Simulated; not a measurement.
# FeO3Ba, PBE: a self-consistent calculation at fixed positions

Program: an electronic-structure code (development build), plane waves with its own PAW datasets. The cell is strained, with displaced atoms. It was generated, and needn't be a real material.

## Input

Lengths are in Å, energies in eV and positions fractional. Keys for the starting density, mixing and convergence are left out.

```yaml
crystal:
  lattice:
    - [3.881753, 0.006256, 0.00718]
    - [0.006256, 3.850939, -0.000999]
    - [0.00718, -0.000999, 3.874335]
  atoms:
    - { symbol: Fe, position: [0.542953, 0.491381, 0.494654] }
    - { symbol: O, position: [0.478069, 0.514018, 0.987176] }
    - { symbol: O, position: [0.01391, 0.409918, 0.428512] }
    - { symbol: O, position: [0.503028, 0.972173, 0.482469] }
    - { symbol: Ba, position: [0.990176, 0.029692, 0.987296] }
kpoints:
  mp_grid: { grid: [5, 5, 5], shift: [0.0, 0.0, 0.5] }
magnetization:
  spin_polarized: false
scf:
  occupations: { method: gaussian, width: 0.2313 }
  lower_state_search: "off"
hamiltonian:
  pseudopotentials: { kind: paw }
  xc: pbe
basis:
  ecutwfc: 420
```

## Result

- Free energy: -12132.7409 eV per cell, -2426.5482 eV per atom (its zero depends on the PAW datasets)
- Energy extrapolated to zero smearing: -12132.6471 eV per cell
- Valence electrons: 44
- k-points at the start of the run: 63
- Spin: not polarised

Electrons near each atom are the smooth valence density's integral over a sphere (radii in Å: Fe 1.40, O 0.95, Ba 1.40). The spheres may overlap, only waves up to 11 Å⁻¹ are summed, and the values aren't ionic charges.

| Atom | Electrons |
|---|---|
| Fe 1 | 16.63 |
| O 2 | 5.64 |
| O 3 | 5.69 |
| O 4 | 5.65 |
| Ba 5 | 7.60 |

Long-wave Fourier components of the smooth valence density, as the integral over the cell of the density times exp(-iG·r), in electrons:

| h k l | d, Å | Re | Im |
|---|---|---|---|
| 1 0 0 | 3.882 | -12.1 | 2.67 |
| 0 0 1 | 3.874 | -12.1 | -2.35 |
| 0 1 0 | 3.851 | -11.9 | -3.00 |
| 1 0 1 | 2.747 | 9.37 | -4.15 |
| 1 1 0 | 2.738 | 9.60 | -5.05 |
| 1 0 -1 | 2.737 | 9.38 | -1.89 |
| 0 1 -1 | 2.732 | 9.26 | 0.39 |
| 0 1 1 | 2.731 | 7.47 | 3.05 |
| 1 -1 0 | 2.729 | 9.50 | 1.58 |
| 1 1 1 | 2.239 | 1.36 | 5.83 |
| 1 -1 1 | 2.234 | 2.79 | 3.24 |
| 1 1 -1 | 2.234 | 2.98 | 2.15 |
| 1 -1 -1 | 2.228 | 1.17 | -0.15 |
| 2 0 0 | 1.941 | 16.2 | -3.90 |

This state isn't known to be the ground state. Spin polarisation was switched off, and a magnetic state may lie much lower.
